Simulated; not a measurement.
# CoSb2O6, PBE: a self-consistent calculation at fixed positions

Program: an electronic-structure code (development build), plane waves with its own PAW datasets. The cell is a crystal's, with a point defect. It was generated, and needn't be a real material.

## Input

Lengths are in Å, energies in eV and positions fractional. Keys for the starting density, mixing and convergence are left out.

```yaml
crystal:
  lattice:
    - [2.439231, 4.329474, -0.013358]
    - [-2.348178, 4.276904, -0.046646]
    - [0.033772, -0.035148, 5.035927]
  atoms:
    - { symbol: Co, position: [0.998112, 0.99384, 0.987156] }
    - { symbol: Sb, position: [0.327263, 0.335052, 0.469687] }
    - { symbol: Sb, position: [0.688812, 0.653585, 0.508458] }
    - { symbol: O, position: [0.408298, 0.621803, 0.297312] }
    - { symbol: O, position: [0.006321, 0.360815, 0.340863] }
    - { symbol: O, position: [0.586401, 0.995113, 0.284652] }
    - { symbol: O, position: [0.968501, 0.633119, 0.713202] }
    - { symbol: O, position: [0.625598, 0.373074, 0.687505] }
    - { symbol: O, position: [0.392171, 0.995009, 0.710893] }
kpoints:
  mp_grid: { grid: [4, 4, 4], shift: [0.0, 0.5, 0.5] }
magnetization:
  spin_polarized: false
scf:
  occupations: { method: fermi_dirac }
  lower_state_search: "off"
hamiltonian:
  pseudopotentials: { kind: paw }
  xc: pbe
basis:
  ecutwfc: 420
```

## Result

- Free energy: -21483.3889 eV per cell, -2387.0432 eV per atom (its zero depends on the PAW datasets)
- Energy extrapolated to zero smearing: -21483.2596 eV per cell
- Valence electrons: 83
- k-points at the start of the run: 32
- Spin: not polarised

Electrons near each atom are the smooth valence density's integral over a sphere (radii in Å: Co 1.39, Sb 1.40, O 0.95). The spheres may overlap, only waves up to 11 Å⁻¹ are summed, and the values aren't ionic charges.

| Atom | Electrons |
|---|---|
| Co 1 | 15.68 |
| Sb 2 | 15.74 |
| Sb 3 | 16.61 |
| O 4 | 5.94 |
| O 5 | 6.27 |
| O 6 | 6.04 |
| O 7 | 6.00 |
| O 8 | 5.91 |
| O 9 | 5.89 |

Long-wave Fourier components of the smooth valence density, as its integral over the cell times exp(-iG·r), in electrons:

| h k l | d, Å | Re | Im |
|---|---|---|---|
| 0 0 1 | 5.035 | -18.9 | 0.21 |
| 1 1 0 | 4.302 | -3.45 | -1.71 |
| 1 0 0 | 4.222 | -1.34 | 1.75 |
| 0 1 0 | 4.145 | -1.27 | 0.22 |
| 1 1 -1 | 3.294 | 23.5 | 1.28 |
| 1 1 1 | 3.248 | 24.4 | 3.55 |
| 1 0 1 | 3.244 | 17.7 | 2.49 |
| 0 1 -1 | 3.230 | 27.3 | 0.86 |
| 1 0 -1 | 3.227 | 24.4 | -4.13 |
| 0 1 1 | 3.171 | 22.7 | 3.42 |
| 0 0 2 | 2.518 | 7.54 | 4.98 |
| 2 1 0 | 2.484 | 15.8 | 0.27 |
| 1 2 0 | 2.437 | 14.4 | 0.90 |
| 1 -1 0 | 2.393 | 15.5 | -2.07 |

This state isn't known to be the ground state.
